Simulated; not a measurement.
# Ru3U, PBE +U: a self-consistent calculation at fixed positions

Program: an electronic-structure code (development build), plane waves with its own PAW datasets. The cell matches entry 1538274 of the Crystallography Open Database, at 1.006 times its volume per atom.

## Input

Lengths are in Å, energies in eV and positions fractional. Keys for the starting density, mixing and convergence are left out.

```yaml
crystal:
  lattice:
    - [3.99535943, 0.0, 0.0]
    - [0.0, 3.99535943, 0.0]
    - [0.0, 0.0, 3.99535943]
  atoms:
    - { symbol: Ru, position: [0.0, 0.5, 0.5], spin: 2.0 }
    - { symbol: Ru, position: [0.5, 0.0, 0.5], spin: 2.0 }
    - { symbol: Ru, position: [0.5, 0.5, 0.0], spin: 2.0 }
    - { symbol: U, position: [0.0, 0.0, 0.0], spin: 2.0 }
kpoints:
  mp_grid: { grid: [5, 5, 5], shift: [0.0, 0.0, 0.0] }
magnetization:
  spin_polarized: true
scf:
  occupations: { method: fermi_dirac, width: 0.0404 }
hamiltonian:
  pseudopotentials: { kind: paw }
  xc: pbe
  hubbard:
    projectors: all-electron-ortho-atomic
    sites: [{ species: U, l: f, u_eff: 7.46 }]
basis:
  ecutwfc: 420
```

## Result

- Free energy: -31722.5443 eV per cell, -7930.6361 eV per atom (its zero depends on the PAW datasets)
- Energy extrapolated to zero smearing: -31722.5312 eV per cell
- Valence electrons: 62
- k-points at the start of the run: 63 (the crystal's symmetry wasn't imposed)
- Spin: collinear
- Total spin moment of the cell: about 0.7 μB

Electrons near each atom are the smooth valence density's integral over a sphere (radii in Å: Ru 1.40, U 1.40). The spheres may overlap, only waves up to 11 Å⁻¹ are summed, and the values aren't ionic charges. The spin moments are the program's own, from other spheres that don't overlap.

| Atom | Electrons | Spin moment, μB |
|---|---|---|
| Ru 1 | 15.39 | -0.33 |
| Ru 2 | 15.37 | -0.50 |
| Ru 3 | 15.39 | -0.33 |
| U 4 | 11.23 | 1.78 |

Eigenvalues of the Hubbard occupation matrices (spin up; spin down):

- U 4 5f: 0.03 0.04 0.04 0.05 0.08 0.95 0.95; 0.03 0.03 0.03 0.04 0.04 0.04 0.06

Long-wave Fourier components of the smooth valence density, as the integral over the cell of the density times exp(-iG·r), in electrons:

| h k l | d, Å | Re | Im |
|---|---|---|---|
| 0 0 1 | 3.995 | -3.91 | 0.00 |
| 0 1 0 | 3.995 | -3.92 | 0.00 |
| 1 0 0 | 3.995 | -3.91 | 0.00 |
| 0 1 1 | 2.825 | -4.29 | 0.00 |
| 0 1 -1 | 2.825 | -4.29 | 0.00 |
| 1 0 1 | 2.825 | -4.29 | 0.00 |
| 1 0 -1 | 2.825 | -4.29 | 0.00 |
| 1 1 0 | 2.825 | -4.29 | 0.00 |
| 1 -1 0 | 2.825 | -4.29 | 0.00 |
| 1 1 1 | 2.307 | 24.5 | 0.00 |
| 1 1 -1 | 2.307 | 24.5 | 0.00 |
| 1 -1 1 | 2.307 | 24.5 | 0.00 |
| 1 -1 -1 | 2.307 | 24.5 | 0.00 |
| 0 0 2 | 1.998 | 19.1 | 0.00 |

This state isn't known to be the ground state. An open f shell has many self-consistent states, and a run often ends in a higher one.
